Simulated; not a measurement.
# PbTiO3, r2SCAN with spin-orbit coupling: a self-consistent calculation at fixed positions

Program: an electronic-structure code (development build), plane waves with its own PAW datasets. The cell is strained, with displaced atoms. It was generated, and needn't be a real material.

## Input

Lengths are in Å, energies in eV and positions fractional. Keys for the starting density, mixing and convergence are left out.

```yaml
crystal:
  lattice:
    - [3.946678, -0.000721, -0.026622]
    - [-0.000721, 3.92466, -0.010588]
    - [-0.027532, -0.010949, 4.104805]
  atoms:
    - { symbol: Pb, position: [0.001303, 0.964973, 0.982368] }
    - { symbol: Ti, position: [0.475611, 0.505086, 0.543459], spin: 1, spin_axis: [-0.00671, -0.00267, 0.99997] }
    - { symbol: O, position: [0.485955, 0.51695, 0.070112] }
    - { symbol: O, position: [0.45973, 0.984371, 0.577286] }
    - { symbol: O, position: [0.010251, 0.518384, 0.615594] }
kpoints:
  mp_grid: { grid: [5, 5, 5], shift: [0.0, 0.5, 0.0] }
magnetization:
  noncollinear: true
  spin_orbit: true
scf:
  occupations: { method: fermi_dirac, width: 0.0629 }
hamiltonian:
  pseudopotentials: { kind: paw_fr }
  xc: r2scan
basis:
  ecutwfc: 500
```

## Result

- Free energy: -16100.9419 eV per cell, -3220.1884 eV per atom (its zero depends on the PAW datasets)
- Energy extrapolated to zero smearing: -16100.9419 eV per cell
- Valence electrons: 44
- k-points at the start of the run: 125
- Spin: spinor wavefunctions, with every site's spin moment under 0.01 μB

Electrons near each atom are the smooth valence density's integral over a sphere (radii in Å: Pb 1.40, Ti 1.40, O 0.95). The spheres may overlap, only waves up to 11 Å⁻¹ are summed, and the values aren't ionic charges.

| Atom | Electrons |
|---|---|
| Pb 1 | 11.87 |
| Ti 2 | 11.76 |
| O 3 | 5.68 |
| O 4 | 5.74 |
| O 5 | 5.76 |

Long-wave Fourier components of the smooth valence density, as the integral over the cell of the density times exp(-iG·r), in electrons:

| h k l | d, Å | Re | Im |
|---|---|---|---|
| 0 0 1 | 4.104 | -2.59 | 6.99 |
| 1 0 0 | 3.946 | -4.05 | -3.46 |
| 0 1 0 | 3.925 | -4.48 | 3.93 |
| 1 0 -1 | 2.864 | 9.29 | 0.11 |
| 0 1 -1 | 2.844 | 9.46 | 1.04 |
| 0 1 1 | 2.829 | 8.28 | 0.81 |
| 1 0 1 | 2.826 | 10.8 | 3.50 |
| 1 -1 0 | 2.783 | 8.97 | -0.29 |
| 1 1 0 | 2.782 | 9.41 | 1.46 |
| 1 1 -1 | 2.317 | 9.13 | 4.52 |
| 1 -1 -1 | 2.310 | 8.55 | 2.64 |
| 1 -1 1 | 2.298 | 9.54 | -4.51 |
| 1 1 1 | 2.289 | 8.60 | -2.43 |
| 0 0 2 | 2.052 | 12.7 | -9.81 |

This state isn't known to be the ground state.
